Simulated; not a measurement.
# TlBPd2Si2Pr, PBE: a self-consistent calculation at fixed positions

Program: an electronic-structure code (development build), plane waves with its own PAW datasets. The cell is a stack of two films. It was generated, and needn't be a real material.

## Input

Lengths are in Å, energies in eV and positions fractional. Keys for the starting density, mixing and convergence are left out.

```yaml
crystal:
  lattice:
    - [3.966798, 0.008221, 0.056076]
    - [0.008221, 4.16342, 0.000138]
    - [0.133216, 0.000328, 9.677327]
  atoms:
    - { symbol: Tl, position: [0.909548, 0.803011, 0.307397] }
    - { symbol: B, position: [0.377076, 0.323589, 0.117945] }
    - { symbol: Pd, position: [0.217927, 0.048379, 0.886197] }
    - { symbol: Pd, position: [0.752918, 0.521541, 0.885944] }
    - { symbol: Si, position: [0.74978, 0.090316, 0.752806] }
    - { symbol: Si, position: [0.643184, 0.975911, 0.504355] }
    - { symbol: Pr, position: [0.170193, 0.514441, 0.586444] }
kpoints:
  mp_grid: { grid: [5, 4, 2], shift: [0.5, 0.5, 0.0] }
magnetization:
  spin_polarized: false
scf:
  occupations: { method: fermi_dirac }
  lower_state_search: "off"
hamiltonian:
  pseudopotentials: { kind: paw }
  xc: pbe
basis:
  ecutwfc: 420
```

## Result

- Free energy: -33747.9433 eV per cell, -4821.1348 eV per atom (its zero depends on the PAW datasets)
- Energy extrapolated to zero smearing: -33747.6905 eV per cell
- Valence electrons: 73
- k-points at the start of the run: 20
- Spin: not polarised

Electrons near each atom are the smooth valence density's integral over a sphere (radii in Å: Tl 1.40, B 1.15, Pd 1.40, Si 1.40, Pr 1.40). The spheres may overlap, only waves up to 11 Å⁻¹ are summed, and the values aren't ionic charges.

| Atom | Electrons |
|---|---|
| Tl 1 | 11.36 |
| B 2 | 1.94 |
| Pd 3 | 17.33 |
| Pd 4 | 17.30 |
| Si 5 | 3.83 |
| Si 6 | 3.62 |
| Pr 7 | 10.47 |

Long-wave Fourier components of the smooth valence density, as its integral over the cell times exp(-iG·r), in electrons:

| h k l | d, Å | Re | Im |
|---|---|---|---|
| 0 0 1 | 9.675 | 10.1 | 19.1 |
| 0 0 2 | 4.837 | 1.18 | 26.1 |
| 0 1 0 | 4.163 | -2.61 | 4.49 |
| 1 0 0 | 3.966 | 11.7 | 0.48 |
| 0 1 -1 | 3.824 | -6.08 | -1.87 |
| 0 1 1 | 3.824 | 11.2 | -11.3 |
| 1 0 1 | 3.706 | 1.76 | -0.32 |
| 1 0 -1 | 3.634 | -7.62 | 3.80 |
| 0 0 3 | 3.225 | -8.93 | 28.0 |
| 0 1 -2 | 3.156 | -1.19 | -11.2 |
| 0 1 2 | 3.155 | -7.45 | 2.52 |
| 1 0 2 | 3.110 | -11.9 | -0.55 |
| 1 0 -2 | 3.026 | 4.29 | -10.2 |
| 1 1 0 | 2.877 | -6.92 | -8.76 |

This state isn't known to be the ground state.
